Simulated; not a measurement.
# Cs2Gd2Hg2Se6, PBE: a self-consistent calculation at fixed positions

Program: an electronic-structure code (development build), plane waves with its own PAW datasets. The cell is strained, with displaced atoms. It was generated, and needn't be a real material.

## Input

Lengths are in Å, energies in eV and positions fractional. Keys for the starting density, mixing and convergence are left out.

```yaml
crystal:
  lattice:
    - [4.358997, -0.028556, -0.006539]
    - [2.23251, -8.125748, -0.035487]
    - [0.016994, -0.045106, -11.441327]
  atoms:
    - { symbol: Cs, position: [0.739832, 0.500783, 0.744411] }
    - { symbol: Cs, position: [0.271818, 0.494631, 0.250261] }
    - { symbol: Gd, position: [0.014571, 0.975992, 0.986533] }
    - { symbol: Gd, position: [0.993918, 0.018912, 0.502325] }
    - { symbol: Hg, position: [0.450557, 0.096054, 0.75834] }
    - { symbol: Hg, position: [0.551386, 0.922734, 0.257637] }
    - { symbol: Se, position: [0.365418, 0.230517, 0.959428] }
    - { symbol: Se, position: [0.64116, 0.752156, 0.450196] }
    - { symbol: Se, position: [0.613754, 0.767554, 0.026626] }
    - { symbol: Se, position: [0.355429, 0.230863, 0.536119] }
    - { symbol: Se, position: [0.056877, 0.886456, 0.7541] }
    - { symbol: Se, position: [0.929677, 0.124251, 0.244889] }
kpoints:
  mp_grid: { grid: [4, 3, 2], shift: [0.0, 0.5, 0.0] }
magnetization:
  spin_polarized: false
scf:
  occupations: { method: fermi_dirac }
  lower_state_search: "off"
hamiltonian:
  pseudopotentials: { kind: paw }
  xc: pbe
basis:
  ecutwfc: 420
```

## Result

- Free energy: -90447.1762 eV per cell, -7537.2647 eV per atom (its zero depends on the PAW datasets)
- Energy extrapolated to zero smearing: -90446.3208 eV per cell
- Valence electrons: 190
- k-points at the start of the run: 14
- Spin: not polarised

Electrons near each atom are the smooth valence density's integral over a sphere (radii in Å: Cs 1.40, Gd 1.40, Hg 1.40, Se 1.40). The spheres may overlap, only waves up to 11 Å⁻¹ are summed, and the values aren't ionic charges.

| Atom | Electrons |
|---|---|
| Cs 1 | 6.68 |
| Cs 2 | 6.68 |
| Gd 3 | 15.82 |
| Gd 4 | 15.77 |
| Hg 5 | 18.60 |
| Hg 6 | 18.57 |
| Se 7 | 14.99 |
| Se 8 | 14.97 |
| Se 9 | 15.02 |
| Se 10 | 15.04 |
| Se 11 | 15.05 |
| Se 12 | 14.98 |

Long-wave Fourier components of the smooth valence density, as its integral over the cell times exp(-iG·r), in electrons:

| h k l | d, Å | Re | Im |
|---|---|---|---|
| 0 0 1 | 11.441 | 1.07 | 1.71 |
| 0 1 0 | 8.111 | 76.8 | -2.15 |
| 0 1 1 | 6.641 | 14.3 | 5.33 |
| 0 1 -1 | 6.592 | -9.86 | 2.04 |
| 0 0 2 | 5.721 | 4.74 | 9.39 |
| 0 1 2 | 4.692 | -8.75 | 7.41 |
| 0 1 -2 | 4.657 | -0.63 | -1.91 |
| 1 1 0 | 4.223 | -20.2 | -0.98 |
| 1 0 0 | 4.196 | -14.9 | -0.85 |
| 0 2 0 | 4.055 | -0.05 | -3.71 |
| 1 1 1 | 3.968 | -12.0 | 2.76 |
| 1 1 -1 | 3.956 | 14.8 | 0.85 |
| 1 0 1 | 3.940 | 17.4 | -0.59 |
| 1 0 -1 | 3.938 | -21.0 | -4.91 |

This state isn't known to be the ground state.
